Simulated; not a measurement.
# Pd4Ge2Ca4, a composed functional: a self-consistent calculation at fixed positions

Program: an electronic-structure code (development build), plane waves with its own PAW datasets. The cell is a known structure type with other elements put in, at an estimated volume. It was generated, and needn't be a real material.

## Input

Lengths are in Å, energies in eV and positions fractional. Keys for the starting density, mixing and convergence are left out.

```yaml
crystal:
  lattice:
    - [4.83569208, 2.83280241, 0.0]
    - [4.83569208, -2.83280241, 0.0]
    - [1.66994329, 0.0, -7.76973418]
  atoms:
    - { symbol: Pd, position: [0.25906, 0.99462, 0.9992] }
    - { symbol: Pd, position: [0.00538, 0.74094, 0.5008] }
    - { symbol: Pd, position: [0.74094, 0.00538, 0.0008] }
    - { symbol: Pd, position: [0.99462, 0.25906, 0.4992] }
    - { symbol: Ge, position: [0.1215, 0.8785, 0.75] }
    - { symbol: Ge, position: [0.8785, 0.1215, 0.25] }
    - { symbol: Ca, position: [0.4777, 0.2181, 0.6537] }
    - { symbol: Ca, position: [0.7819, 0.5223, 0.8463] }
    - { symbol: Ca, position: [0.5223, 0.7819, 0.3463] }
    - { symbol: Ca, position: [0.2181, 0.4777, 0.1537] }
kpoints:
  mp_grid: { grid: [4, 4, 3], shift: [0.0, 0.0, 0.5] }
magnetization:
  spin_polarized: false
scf:
  occupations: { method: fermi_dirac }
  lower_state_search: "off"
hamiltonian:
  pseudopotentials: { kind: paw }
  xc: { exchange: { rpw86: 0.27, b88: 0.73 }, correlation: lyp }
basis:
  ecutwfc: 420
```

## Result

- Free energy: -43915.6915 eV per cell, -4391.5692 eV per atom (its zero depends on the PAW datasets)
- Energy extrapolated to zero smearing: -43915.6070 eV per cell
- Valence electrons: 140
- k-points at the start of the run: 17
- Spin: not polarised

Electrons near each atom are the smooth valence density's integral over a sphere (radii in Å: Pd 1.40, Ge 1.40, Ca 1.40). The spheres may overlap, only waves up to 11 Å⁻¹ are summed, and the values aren't ionic charges.

| Atom | Electrons |
|---|---|
| Pd 1 | 17.43 |
| Pd 2 | 17.43 |
| Pd 3 | 17.43 |
| Pd 4 | 17.43 |
| Ge 5 | 13.07 |
| Ge 6 | 13.07 |
| Ca 7 | 8.49 |
| Ca 8 | 8.49 |
| Ca 9 | 8.49 |
| Ca 10 | 8.49 |

Long-wave Fourier components of the smooth valence density, as the integral over the cell of the density times exp(-iG·r), in electrons:

| h k l | d, Å | Re | Im |
|---|---|---|---|
| 1 0 0 | 4.860 | 33.8 | 0.00 |
| 0 1 0 | 4.860 | 33.8 | 0.00 |
| 1 1 0 | 4.728 | 12.1 | 0.00 |
| 0 1 1 | 4.336 | 15.0 | 0.00 |
| 1 0 1 | 4.336 | -15.0 | 0.00 |
| 1 0 -1 | 3.934 | -26.4 | 0.00 |
| 0 1 -1 | 3.934 | 26.4 | 0.00 |
| 0 0 2 | 3.885 | 23.6 | 0.00 |
| 1 1 2 | 3.369 | 3.19 | 0.00 |
| 0 1 2 | 3.208 | -0.36 | 0.00 |
| 1 0 2 | 3.208 | -0.36 | 0.00 |
| 0 1 -2 | 2.886 | 21.8 | 0.00 |
| 1 0 -2 | 2.886 | 21.8 | 0.00 |
| 1 -1 0 | 2.833 | -4.63 | 0.00 |

This state isn't known to be the ground state.
